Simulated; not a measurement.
# V2H2Ge6, a composed functional: a self-consistent calculation at fixed positions

Program: an electronic-structure code (development build), plane waves with its own PAW datasets. The cell is a known structure type with other elements put in, at an estimated volume. It was generated, and needn't be a real material.

## Input

Lengths are in Å, energies in eV and positions fractional. Keys for the starting density, mixing and convergence are left out.

```yaml
crystal:
  lattice:
    - [2.98462, 5.169511, 0.0]
    - [-2.98462, 5.169511, 0.0]
    - [0.0, 0.0, 4.983566]
  atoms:
    - { symbol: V, position: [0.0, 0.0, 0.0] }
    - { symbol: V, position: [0.0, 0.0, 0.5] }
    - { symbol: H, position: [0.3333, 0.3334, 0.75] }
    - { symbol: H, position: [0.6666, 0.6667, 0.25] }
    - { symbol: Ge, position: [0.16, 0.16, 0.25] }
    - { symbol: Ge, position: [0.84, 0.32, 0.75] }
    - { symbol: Ge, position: [0.68, 0.16, 0.25] }
    - { symbol: Ge, position: [0.84, 0.84, 0.75] }
    - { symbol: Ge, position: [0.16, 0.68, 0.25] }
    - { symbol: Ge, position: [0.32, 0.84, 0.75] }
kpoints:
  mp_grid: { grid: [2, 2, 2], shift: [0, 0, 0] }
magnetization:
  spin_polarized: false
scf:
  occupations: { method: cold, width: 0.0164 }
hamiltonian:
  pseudopotentials: { kind: paw }
  xc:
    exchange: pbe
    correlation: pbe
    exx: { coeff: 0.269, omega: 0.123 }
basis:
  ecutwfc: 420
```

## Result

The hybrid ran on the mesh above. Its free energy and density were then corrected to a 4×4×4 mesh, by adding the change that a PBE run showed between the two meshes.

- Free energy: -31609.8932 eV per cell, -3160.9893 eV per atom (its zero depends on the PAW datasets)
- Valence electrons: 112
- k-points at the start of the run: 6
- Spin: not polarised

Electrons near each atom are the smooth valence density's integral over a sphere (radii in Å: V 1.40, H 0.66, Ge 1.40). The spheres may overlap, only waves up to 11 Å⁻¹ are summed, and the values aren't ionic charges.

| Atom | Electrons |
|---|---|
| V 1 | 14.89 |
| V 2 | 14.89 |
| H 3 | 0.53 |
| H 4 | 0.53 |
| Ge 5 | 13.48 |
| Ge 6 | 13.48 |
| Ge 7 | 13.48 |
| Ge 8 | 13.48 |
| Ge 9 | 13.48 |
| Ge 10 | 13.48 |

Long-wave Fourier components of the smooth valence density, as its integral over the cell times exp(-iG·r), in electrons:

| h k l | d, Å | Re | Im |
|---|---|---|---|
| 0 1 0 | 5.170 | 37.0 | 0.00 |
| 1 0 0 | 5.170 | 37.0 | 0.00 |
| 1 1 0 | 5.170 | 37.0 | 0.00 |
| 0 1 1 | 3.588 | -15.0 | 0.00 |
| 0 1 -1 | 3.588 | 15.0 | 0.00 |
| 1 0 1 | 3.588 | -15.0 | 0.00 |
| 1 0 -1 | 3.588 | 15.0 | 0.00 |
| 1 1 1 | 3.588 | 15.0 | 0.00 |
| 1 1 -1 | 3.588 | -15.0 | 0.00 |
| 1 -1 0 | 2.985 | -0.09 | 0.02 |
| 1 2 0 | 2.985 | -0.12 | -0.01 |
| 2 1 0 | 2.985 | -0.12 | 0.01 |
| 0 2 0 | 2.585 | -11.9 | -0.01 |
| 2 0 0 | 2.585 | -11.9 | 0.01 |

This state isn't known to be the ground state.
